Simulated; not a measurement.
# Pd4O8Ag8, a composed functional: a self-consistent calculation at fixed positions

Program: an electronic-structure code (development build), plane waves with its own PAW datasets. The cell is strained, with displaced atoms. It was generated, and needn't be a real material.

## Input

Lengths are in Å, energies in eV and positions fractional. Keys for the starting density, mixing and convergence are left out.

```yaml
crystal:
  lattice:
    - [2.241545, 1.468267, 4.965736]
    - [4.259089, -6.025665, 0.149468]
    - [2.255744, 4.737757, -5.07346]
  atoms:
    - { symbol: Pd, position: [0.924668, 0.999645, 0.014054] }
    - { symbol: Pd, position: [0.519032, 0.574097, 0.542959] }
    - { symbol: Pd, position: [0.796519, 0.255382, 0.784065] }
    - { symbol: Pd, position: [0.229052, 0.712694, 0.239016] }
    - { symbol: O, position: [0.469214, 0.425832, 0.749042] }
    - { symbol: O, position: [0.933289, 0.886869, 0.226493] }
    - { symbol: O, position: [0.709083, 0.144989, 0.95907] }
    - { symbol: O, position: [0.17391, 0.601913, 0.498606] }
    - { symbol: O, position: [0.837715, 0.335194, 0.513103] }
    - { symbol: O, position: [0.270721, 0.803827, 0.002342] }
    - { symbol: O, position: [0.048142, 0.081307, 0.781075] }
    - { symbol: O, position: [0.537464, 0.601999, 0.239662] }
    - { symbol: Ag, position: [0.19792, 0.194555, 0.46959] }
    - { symbol: Ag, position: [0.665449, 0.658274, 0.926999] }
    - { symbol: Ag, position: [0.942756, 0.385844, 0.207394] }
    - { symbol: Ag, position: [0.445045, 0.96091, 0.756283] }
    - { symbol: Ag, position: [0.549979, 0.075635, 0.241606] }
    - { symbol: Ag, position: [0.060591, 0.596612, 0.797619] }
    - { symbol: Ag, position: [0.297431, 0.329641, 0.030543] }
    - { symbol: Ag, position: [0.825436, 0.857512, 0.519924] }
kpoints:
  mp_grid: { grid: [4, 3, 3], shift: [0.0, 0.5, 0.5] }
magnetization:
  spin_polarized: false
scf:
  occupations: { method: fermi_dirac, width: 0.0197 }
  lower_state_search: "off"
hamiltonian:
  pseudopotentials: { kind: paw }
  xc: { exchange: rpw86, correlation: pbe }
basis:
  ecutwfc: 420
```

## Result

- Free energy: -93723.4861 eV per cell, -4686.1743 eV per atom (its zero depends on the PAW datasets)
- Energy extrapolated to zero smearing: -93723.4833 eV per cell
- Valence electrons: 272
- k-points at the start of the run: 19
- Spin: not polarised

Electrons near each atom are the smooth valence density's integral over a sphere (radii in Å: Pd 1.40, O 0.95, Ag 1.40). The spheres may overlap, only waves up to 11 Å⁻¹ are summed, and the values aren't ionic charges.

| Atom | Electrons |
|---|---|
| Pd 1 | 18.29 |
| Pd 2 | 17.48 |
| Pd 3 | 17.74 |
| Pd 4 | 17.54 |
| O 5 | 5.66 |
| O 6 | 5.62 |
| O 7 | 6.10 |
| O 8 | 5.59 |
| O 9 | 5.49 |
| O 10 | 5.67 |
| O 11 | 5.70 |
| O 12 | 5.60 |
| Ag 13 | 17.98 |
| Ag 14 | 18.53 |
| Ag 15 | 18.23 |
| Ag 16 | 18.34 |
| Ag 17 | 17.93 |
| Ag 18 | 18.50 |
| Ag 19 | 18.14 |
| Ag 20 | 18.05 |

Long-wave Fourier components of the smooth valence density, as its integral over the cell times exp(-iG·r), in electrons:

| h k l | d, Å | Re | Im |
|---|---|---|---|
| 0 1 0 | 6.839 | -1.23 | -0.55 |
| 0 0 1 | 6.412 | 16.5 | 7.29 |
| 0 1 -1 | 5.911 | 7.24 | -2.80 |
| 1 0 0 | 5.322 | 6.83 | 5.50 |
| 1 0 -1 | 4.984 | 22.6 | 10.7 |
| 1 1 -1 | 4.486 | -5.30 | 6.32 |
| 1 -1 0 | 4.405 | -0.68 | 23.3 |
| 1 1 0 | 4.022 | 0.39 | 4.65 |
| 0 1 1 | 3.991 | 1.42 | -7.99 |
| 1 -1 -1 | 3.687 | -17.4 | -2.88 |
| 0 2 -1 | 3.635 | -7.06 | -7.06 |
| 1 -1 1 | 3.577 | -6.90 | 4.97 |
| 1 0 1 | 3.558 | -9.86 | -0.89 |
| 0 1 -2 | 3.440 | 2.29 | -0.35 |

This state isn't known to be the ground state.
